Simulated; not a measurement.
# Dy2Te2, PBE: a self-consistent calculation at fixed positions

Program: an electronic-structure code (development build), plane waves with its own PAW datasets. The cell is strained, with displaced atoms. It was generated, and needn't be a real material.

## Input

Lengths are in Å, energies in eV and positions fractional. Keys for the starting density, mixing and convergence are left out.

```yaml
crystal:
  lattice:
    - [-3.233433, 5.981786, 3.31392]
    - [3.137208, 0.013949, 3.189797]
    - [3.13585, 2.934448, 0.015306]
  atoms:
    - { symbol: Dy, position: [0.006782, 0.03314, 0.988013] }
    - { symbol: Dy, position: [0.496085, 0.533517, 0.985406] }
    - { symbol: Te, position: [0.246381, 0.756557, 0.508446] }
    - { symbol: Te, position: [0.742979, 0.258088, 0.519375] }
kpoints:
  mp_grid: { grid: [3, 5, 5], shift: [0.0, 0.5, 0.0] }
magnetization:
  spin_polarized: false
scf:
  occupations: { method: fermi_dirac }
  lower_state_search: "off"
hamiltonian:
  pseudopotentials: { kind: paw }
  xc: pbe
basis:
  ecutwfc: 420
```

## Result

- Free energy: -35169.8024 eV per cell, -8792.4506 eV per atom (its zero depends on the PAW datasets)
- Energy extrapolated to zero smearing: -35169.0127 eV per cell
- Valence electrons: 72
- k-points at the start of the run: 38
- Spin: not polarised

Electrons near each atom are the smooth valence density's integral over a sphere (radii in Å: Dy 1.40, Te 1.40). The spheres may overlap, only waves up to 11 Å⁻¹ are summed, and the values aren't ionic charges.

| Atom | Electrons |
|---|---|
| Dy 1 | 17.92 |
| Dy 2 | 17.93 |
| Te 3 | 14.32 |
| Te 4 | 14.29 |

Long-wave Fourier components of the smooth valence density, as its integral over the cell times exp(-iG·r), in electrons:

| h k l | d, Å | Re | Im |
|---|---|---|---|
| 1 0 0 | 7.305 | -0.32 | -1.22 |
| 0 1 0 | 3.801 | -0.10 | 0.04 |
| 0 1 1 | 3.770 | 0.85 | -0.32 |
| 2 0 0 | 3.652 | 6.64 | -2.00 |
| 1 0 1 | 3.580 | -0.43 | -1.16 |
| 1 1 1 | 3.579 | 6.50 | -1.65 |
| 1 -1 0 | 3.558 | 6.15 | 3.92 |
| 0 0 1 | 3.551 | 6.66 | 4.26 |
| 1 1 0 | 3.212 | 46.0 | -6.02 |
| 1 -1 -1 | 3.160 | 45.6 | 6.34 |
| 2 0 1 | 2.958 | 43.5 | 1.25 |
| 1 0 -1 | 2.911 | 0.76 | -0.53 |
| 2 1 1 | 2.848 | -0.58 | -1.79 |
| 2 -1 0 | 2.814 | 0.78 | -1.58 |

This state isn't known to be the ground state.
